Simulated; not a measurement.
# LuSrS2, a composed functional: a self-consistent calculation at fixed positions

Program: an electronic-structure code (development build), plane waves with its own PAW datasets. The cell is a known structure type with other elements put in, at an estimated volume. It was generated, and needn't be a real material.

## Input

Lengths are in Å, energies in eV and positions fractional. Keys for the starting density, mixing and convergence are left out.

```yaml
crystal:
  lattice:
    - [3.839008, 0.0, 0.0]
    - [-1.919504, 3.324684, 0.0]
    - [-1.919504, 1.108228, 7.087272]
  atoms:
    - { symbol: Lu, position: [0.5, 0.5, 0.5] }
    - { symbol: Sr, position: [0.0, 0.0, 0.0] }
    - { symbol: S, position: [0.23369, 0.76631, 0.70107] }
    - { symbol: S, position: [0.76631, 0.23369, 0.29893] }
kpoints:
  mp_grid: { grid: [3, 3, 2], shift: [0, 0, 0] }
magnetization:
  spin_polarized: false
scf:
  occupations: { method: fermi_dirac }
hamiltonian:
  pseudopotentials: { kind: paw }
  xc:
    exchange: pbe
    correlation: pbe
    exx: { coeff: 0.476, omega: 0.285 }
basis:
  ecutwfc: 420
```

## Result

The hybrid ran on the mesh above. Its free energy and density were then corrected to a 6×6×3 mesh, by adding the change that a PBE run showed between the two meshes.

- Free energy: -20095.8118 eV per cell, -5023.9529 eV per atom (its zero depends on the PAW datasets)
- Valence electrons: 47
- k-points at the start of the run: 8
- Spin: not polarised

Electrons near each atom are the smooth valence density's integral over a sphere (radii in Å: Lu 1.40, Sr 1.40, S 1.32). The spheres may overlap, only waves up to 11 Å⁻¹ are summed, and the values aren't ionic charges.

| Atom | Electrons |
|---|---|
| Lu 1 | 22.96 |
| Sr 2 | 8.06 |
| S 3 | 5.53 |
| S 4 | 5.53 |

Long-wave Fourier components of the smooth valence density, as its integral over the cell times exp(-iG·r), in electrons:

| h k l | d, Å | Re | Im |
|---|---|---|---|
| 0 0 1 | 7.087 | -17.8 | 0.00 |
| 0 0 2 | 3.544 | 18.6 | 0.00 |
| 0 1 0 | 3.285 | -12.3 | 0.00 |
| 1 0 0 | 3.285 | -12.3 | 0.00 |
| 1 -1 -1 | 3.285 | -12.3 | 0.00 |
| 0 1 1 | 3.173 | 16.9 | 0.00 |
| 1 0 -1 | 3.173 | 16.9 | 0.00 |
| 1 -1 0 | 3.173 | 16.9 | 0.00 |
| 0 1 -1 | 2.819 | 25.2 | 0.00 |
| 1 0 1 | 2.819 | 25.2 | 0.00 |
| 1 -1 -2 | 2.819 | 25.2 | 0.00 |
| 0 1 2 | 2.619 | -9.93 | 0.00 |
| 1 0 -2 | 2.619 | -9.93 | 0.00 |
| 1 -1 1 | 2.619 | -9.93 | 0.00 |

This state isn't known to be the ground state.
